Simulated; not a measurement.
# Ge4Pt2S8, r2SCAN: a self-consistent calculation at fixed positions

Program: an electronic-structure code (development build), plane waves with its own PAW datasets. The cell is a known structure type with other elements put in, at an estimated volume. It was generated, and needn't be a real material.

## Input

Lengths are in Å, energies in eV and positions fractional. Keys for the starting density, mixing and convergence are left out.

```yaml
crystal:
  lattice:
    - [0.0, 5.186934, 5.186934]
    - [5.186934, 0.0, 5.186934]
    - [5.186934, 5.186934, 0.0]
  atoms:
    - { symbol: Ge, position: [0.625, 0.625, 0.625] }
    - { symbol: Ge, position: [0.125, 0.625, 0.625] }
    - { symbol: Ge, position: [0.625, 0.625, 0.125] }
    - { symbol: Ge, position: [0.625, 0.125, 0.625] }
    - { symbol: Pt, position: [0.0, 0.0, 0.0] }
    - { symbol: Pt, position: [0.25, 0.25, 0.25] }
    - { symbol: S, position: [0.384, 0.384, 0.384] }
    - { symbol: S, position: [0.402, 0.866, 0.866] }
    - { symbol: S, position: [0.384, 0.384, 0.848] }
    - { symbol: S, position: [0.866, 0.402, 0.866] }
    - { symbol: S, position: [0.848, 0.384, 0.384] }
    - { symbol: S, position: [0.866, 0.866, 0.866] }
    - { symbol: S, position: [0.384, 0.848, 0.384] }
    - { symbol: S, position: [0.866, 0.866, 0.402] }
kpoints:
  mp_grid: { grid: [3, 3, 3], shift: [0.0, 0.0, 0.0] }
magnetization:
  spin_polarized: false
scf:
  occupations: { method: fermi_dirac }
  lower_state_search: "off"
hamiltonian:
  pseudopotentials: { kind: paw }
  xc: r2scan
basis:
  ecutwfc: 500
```

## Result

- Free energy: -49533.4857 eV per cell, -3538.1061 eV per atom (its zero depends on the PAW datasets)
- Energy extrapolated to zero smearing: -49533.3871 eV per cell
- Valence electrons: 140
- k-points at the start of the run: 4
- Spin: not polarised

Electrons near each atom are the smooth valence density's integral over a sphere (radii in Å: Ge 1.40, Pt 1.40, S 1.32). The spheres may overlap, only waves up to 11 Å⁻¹ are summed, and the values aren't ionic charges.

| Atom | Electrons |
|---|---|
| Ge 1 | 12.82 |
| Ge 2 | 12.82 |
| Ge 3 | 12.82 |
| Ge 4 | 12.82 |
| Pt 5 | 17.00 |
| Pt 6 | 17.00 |
| S 7 | 5.38 |
| S 8 | 5.38 |
| S 9 | 5.38 |
| S 10 | 5.38 |
| S 11 | 5.38 |
| S 12 | 5.38 |
| S 13 | 5.38 |
| S 14 | 5.38 |

Long-wave Fourier components of the smooth valence density, as its integral over the cell times exp(-iG·r), in electrons:

| h k l | d, Å | Re | Im |
|---|---|---|---|
| 0 0 1 | 5.989 | -4.10 | 4.10 |
| 0 1 0 | 5.989 | -4.10 | 4.10 |
| 1 0 0 | 5.989 | -4.10 | 4.10 |
| 1 1 1 | 5.989 | -4.10 | -4.10 |
| 0 1 -1 | 3.668 | 25.7 | 0.00 |
| 1 0 -1 | 3.668 | 25.7 | 0.00 |
| 1 1 2 | 3.668 | 25.7 | 0.00 |
| 1 2 1 | 3.668 | 25.7 | 0.00 |
| 1 -1 0 | 3.668 | 25.7 | 0.00 |
| 2 1 1 | 3.668 | 25.7 | 0.00 |
| 0 1 2 | 3.128 | 24.6 | 24.6 |
| 0 2 1 | 3.128 | 24.6 | 24.6 |
| 1 0 2 | 3.128 | 24.6 | 24.6 |
| 1 1 -1 | 3.128 | 24.6 | -24.6 |

This state isn't known to be the ground state.
